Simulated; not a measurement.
# Y4Pt4Pb2, r2SCAN: a self-consistent calculation at fixed positions

Program: an electronic-structure code (development build), plane waves with its own PAW datasets. The cell is a known structure type with other elements put in, at an estimated volume. It was generated, and needn't be a real material.

## Input

Lengths are in Å, energies in eV and positions fractional. Keys for the starting density, mixing and convergence are left out.

```yaml
crystal:
  lattice:
    - [7.678865, 0.0, 0.0]
    - [0.0, 7.678865, 0.0]
    - [0.0, 0.0, 3.654305]
  atoms:
    - { symbol: "Y", position: [0.1744, 0.6744, 0.5] }
    - { symbol: "Y", position: [0.3256, 0.1744, 0.5] }
    - { symbol: "Y", position: [0.8256, 0.3256, 0.5] }
    - { symbol: "Y", position: [0.6744, 0.8256, 0.5] }
    - { symbol: Pt, position: [0.3763, 0.8763, 0.0] }
    - { symbol: Pt, position: [0.1237, 0.3763, 0.0] }
    - { symbol: Pt, position: [0.6237, 0.1237, 0.0] }
    - { symbol: Pt, position: [0.8763, 0.6237, 0.0] }
    - { symbol: Pb, position: [0.0, 0.0, 0.0] }
    - { symbol: Pb, position: [0.5, 0.5, 0.0] }
kpoints:
  mp_grid: { grid: [3, 3, 5], shift: [0.0, 0.0, 0.5] }
magnetization:
  spin_polarized: false
scf:
  occupations: { method: fermi_dirac }
  lower_state_search: "off"
hamiltonian:
  pseudopotentials: { kind: paw }
  xc: r2scan
basis:
  ecutwfc: 500
```

## Result

- Free energy: -89439.2627 eV per cell, -8943.9263 eV per atom (its zero depends on the PAW datasets)
- Energy extrapolated to zero smearing: -89439.1879 eV per cell
- Valence electrons: 144
- k-points at the start of the run: 9
- Spin: not polarised

Electrons near each atom are the smooth valence density's integral over a sphere (radii in Å: Y 1.40, Pt 1.40, Pb 1.40). The spheres may overlap, only waves up to 11 Å⁻¹ are summed, and the values aren't ionic charges.

| Atom | Electrons |
|---|---|
| Y 1 | 8.93 |
| Y 2 | 8.93 |
| Y 3 | 8.93 |
| Y 4 | 8.93 |
| Pt 5 | 17.18 |
| Pt 6 | 17.18 |
| Pt 7 | 17.18 |
| Pt 8 | 17.18 |
| Pb 9 | 12.14 |
| Pb 10 | 12.14 |

Long-wave Fourier components of the smooth valence density, as its integral over the cell times exp(-iG·r), in electrons:

| h k l | d, Å | Re | Im |
|---|---|---|---|
| 1 1 0 | 5.430 | -15.7 | 0.00 |
| 1 -1 0 | 5.430 | -15.7 | 0.00 |
| 0 2 0 | 3.839 | 3.94 | 0.00 |
| 2 0 0 | 3.839 | 3.94 | 0.00 |
| 0 0 1 | 3.654 | 43.6 | 0.00 |
| 1 2 0 | 3.434 | 16.9 | 0.00 |
| 1 -2 0 | 3.434 | -16.9 | 0.00 |
| 2 1 0 | 3.434 | -16.9 | 0.00 |
| 2 -1 0 | 3.434 | 16.9 | 0.00 |
| 1 1 1 | 3.032 | -2.77 | 0.00 |
| 1 1 -1 | 3.032 | -2.77 | 0.00 |
| 1 -1 1 | 3.032 | -2.77 | 0.00 |
| 1 -1 -1 | 3.032 | -2.77 | 0.00 |
| 2 2 0 | 2.715 | 19.8 | 0.00 |

This state isn't known to be the ground state.
